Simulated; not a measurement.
# Si4Sn2, a composed functional: a self-consistent calculation at fixed positions

Program: an electronic-structure code (development build), plane waves with its own PAW datasets. The cell is disordered. It was generated, and needn't be a real material.

## Input

Lengths are in Å, energies in eV and positions fractional. Keys for the starting density, mixing and convergence are left out.

```yaml
crystal:
  lattice:
    - [4.662911, -0.429361, 0.583021]
    - [-0.722442, 4.859812, -0.540567]
    - [-0.02725, 0.626321, 4.882563]
  atoms:
    - { symbol: Si, position: [0.099512, 0.261605, 0.817849] }
    - { symbol: Si, position: [0.032657, 0.870687, 0.184044] }
    - { symbol: Si, position: [0.550055, 0.115182, 0.973622] }
    - { symbol: Si, position: [0.768074, 0.204214, 0.424726] }
    - { symbol: Sn, position: [0.822282, 0.680555, 0.708896] }
    - { symbol: Sn, position: [0.442935, 0.572063, 0.230284] }
kpoints:
  mp_grid: { grid: [4, 4, 4], shift: [0.5, 0.5, 0.0] }
magnetization:
  spin_polarized: false
scf:
  occupations: { method: fermi_dirac }
  lower_state_search: "off"
hamiltonian:
  pseudopotentials: { kind: paw }
  xc: { exchange: { rpbe: 0.18, b88: 0.82 }, correlation: lyp }
basis:
  ecutwfc: 420
```

## Result

- Free energy: -14629.2123 eV per cell, -2438.2021 eV per atom (its zero depends on the PAW datasets)
- Energy extrapolated to zero smearing: -14629.1584 eV per cell
- Valence electrons: 44
- k-points at the start of the run: 32
- Spin: not polarised

Electrons near each atom are the smooth valence density's integral over a sphere (radii in Å: Si 1.40, Sn 1.40). The spheres may overlap, only waves up to 11 Å⁻¹ are summed, and the values aren't ionic charges.

| Atom | Electrons |
|---|---|
| Si 1 | 3.35 |
| Si 2 | 3.46 |
| Si 3 | 3.46 |
| Si 4 | 3.32 |
| Sn 5 | 12.43 |
| Sn 6 | 12.40 |

Long-wave Fourier components of the smooth valence density, as its integral over the cell times exp(-iG·r), in electrons:

| h k l | d, Å | Re | Im |
|---|---|---|---|
| 0 0 1 | 4.890 | 0.82 | -1.03 |
| 0 1 0 | 4.784 | -10.5 | 10.1 |
| 1 0 0 | 4.543 | -3.12 | 7.04 |
| 1 -1 0 | 3.805 | 11.4 | -0.53 |
| 1 0 1 | 3.534 | -12.7 | 7.98 |
| 0 1 1 | 3.500 | -0.96 | 1.83 |
| 0 1 -1 | 3.345 | 3.17 | -4.76 |
| 1 0 -1 | 3.155 | 7.09 | -14.5 |
| 1 -1 1 | 3.093 | 10.5 | 1.19 |
| 1 1 0 | 2.946 | 0.64 | 0.27 |
| 1 -1 -1 | 2.921 | -10.7 | 1.89 |
| 1 1 1 | 2.645 | 1.88 | -15.2 |
| 0 0 2 | 2.445 | -12.1 | -4.40 |
| 1 1 -1 | 2.417 | 2.05 | 13.9 |

This state isn't known to be the ground state.
